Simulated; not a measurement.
# Br3Cl, r2SCAN: a self-consistent calculation at fixed positions

Program: an electronic-structure code (development build), plane waves with its own PAW datasets. The system is an isolated atom, molecule or cluster in a periodic box.

## Input

Lengths are in Å, energies in eV and positions fractional. Keys for the starting density, mixing and convergence are left out.

```yaml
crystal:
  lattice:
    - [12.013604, 0.0, 0.0]
    - [0.0, 12.013604, 0.0]
    - [0.0, 0.0, 12.013604]
  atoms:
    - { symbol: Br, position: [0.5, 0.5, 0.5] }
    - { symbol: Br, position: [0.677532046, 0.5, 0.572933149] }
    - { symbol: Br, position: [0.411233977, 0.653747261, 0.572933149] }
    - { symbol: Cl, position: [0.420316975, 0.361984952, 0.565470253] }
kpoints:
  mp_grid: { grid: [1, 1, 1], shift: [0.0, 0.0, 0.0] }
magnetization:
  spin_polarized: false
scf:
  occupations: { method: gaussian, width: 0.1427 }
  lower_state_search: "off"
hamiltonian:
  pseudopotentials: { kind: paw }
  xc: r2scan
basis:
  ecutwfc: 500
```

## Result

- Free energy: -9458.3891 eV per cell, -2364.5973 eV per atom (its zero depends on the PAW datasets)
- Energy extrapolated to zero smearing: -9458.3886 eV per cell
- Valence electrons: 28
- k-points at the start of the run: 1
- Spin: not polarised

Electrons near each atom are the smooth valence density's integral over a sphere (radii in Å: Br 1.40, Cl 1.28). The spheres may overlap, only waves up to 11 Å⁻¹ are summed, and the values aren't ionic charges.

| Atom | Electrons |
|---|---|
| Br 1 | 6.39 |
| Br 2 | 6.09 |
| Br 3 | 6.09 |
| Cl 4 | 6.28 |

Long-wave Fourier components of the smooth valence density, as its integral over the cell times exp(-iG·r), in electrons:

| h k l | d, Å | Re | Im |
|---|---|---|---|
| 0 0 1 | 12.014 | -24.6 | 8.60 |
| 0 1 0 | 12.014 | -21.2 | 0.40 |
| 1 0 0 | 12.014 | -20.9 | -0.74 |
| 0 1 1 | 8.495 | 18.3 | -6.27 |
| 0 1 -1 | 8.495 | 19.0 | 5.89 |
| 1 0 1 | 8.495 | 18.6 | -5.16 |
| 1 0 -1 | 8.495 | 18.3 | 6.62 |
| 1 1 0 | 8.495 | 15.9 | -1.90 |
| 1 -1 0 | 8.495 | 15.0 | -1.65 |
| 1 1 1 | 6.936 | -13.0 | 5.57 |
| 1 1 -1 | 6.936 | -15.0 | -2.70 |
| 1 -1 1 | 6.936 | -12.9 | 5.11 |
| 1 -1 -1 | 6.936 | -14.0 | -2.16 |
| 0 0 2 | 6.007 | 16.2 | -13.2 |

This state isn't known to be the ground state.
